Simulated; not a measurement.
# H8Sn2, a composed functional: a self-consistent calculation at fixed positions

Program: an electronic-structure code (development build), plane waves with its own PAW datasets. The cell is a crystal's, with a point defect. It was generated, and needn't be a real material.

## Input

Lengths are in Å, energies in eV and positions fractional. Keys for the starting density, mixing and convergence are left out.

```yaml
crystal:
  lattice:
    - [-0.000217, 4.625424, 0.00058]
    - [4.513173, -2.312923, -0.000234]
    - [-0.156016, 2.311745, -7.768617]
  atoms:
    - { symbol: H, position: [0.934016, 0.750152, 0.759813] }
    - { symbol: Sn, position: [0.077532, 0.246296, 0.251333] }
    - { symbol: H, position: [0.971801, 0.441443, 0.80865] }
    - { symbol: H, position: [0.321249, 0.052485, 0.696512] }
    - { symbol: H, position: [0.027154, 0.538889, 0.220132] }
    - { symbol: Sn, position: [0.679639, 0.931442, 0.291967] }
    - { symbol: H, position: [0.778736, 0.652154, 0.562072] }
    - { symbol: H, position: [0.677438, 0.845835, 0.939484] }
    - { symbol: H, position: [0.220904, 0.353348, 0.44181] }
    - { symbol: H, position: [0.316745, 0.119121, 0.061521] }
kpoints:
  mp_grid: { grid: [5, 4, 3], shift: [0.0, 0.0, 0.5] }
magnetization:
  spin_polarized: false
scf:
  occupations: { method: fermi_dirac }
  lower_state_search: "off"
hamiltonian:
  pseudopotentials: { kind: paw }
  xc: { exchange: r2scan, correlation: pbesol }
basis:
  ecutwfc: 500
```

## Result

- Free energy: -12197.2893 eV per cell, -1219.7289 eV per atom (its zero depends on the PAW datasets)
- Energy extrapolated to zero smearing: -12197.2358 eV per cell
- Valence electrons: 36
- k-points at the start of the run: 31
- Spin: not polarised

Electrons near each atom are the smooth valence density's integral over a sphere (radii in Å: H 0.66, Sn 1.40). The spheres may overlap, only waves up to 11 Å⁻¹ are summed, and the values aren't ionic charges.

| Atom | Electrons |
|---|---|
| H 1 | 0.39 |
| Sn 2 | 13.97 |
| H 3 | 0.43 |
| H 4 | 0.43 |
| H 5 | 0.67 |
| Sn 6 | 13.49 |
| H 7 | 0.46 |
| H 8 | 0.47 |
| H 9 | 0.60 |
| H 10 | 0.56 |

Long-wave Fourier components of the smooth valence density, as its integral over the cell times exp(-iG·r), in electrons:

| h k l | d, Å | Re | Im |
|---|---|---|---|
| 0 0 1 | 7.769 | -3.14 | -22.8 |
| 0 1 0 | 4.512 | 9.13 | -5.54 |
| 1 0 0 | 3.988 | 6.08 | 3.98 |
| 1 -1 1 | 3.988 | 18.5 | -6.80 |
| 1 -1 0 | 3.970 | 5.12 | 17.2 |
| 1 0 1 | 3.970 | 3.68 | -6.50 |
| 0 1 -1 | 3.936 | 5.70 | 7.34 |
| 0 0 2 | 3.885 | -18.4 | 4.88 |
| 0 1 1 | 3.868 | -7.91 | -8.88 |
| 1 0 -1 | 3.237 | -2.11 | 2.29 |
| 1 -1 2 | 3.237 | -8.41 | -14.0 |
| 1 -1 -1 | 3.209 | -17.5 | 1.68 |
| 1 0 2 | 3.208 | -10.4 | -3.63 |
| 0 1 -2 | 2.974 | -4.49 | 1.98 |

This state isn't known to be the ground state.
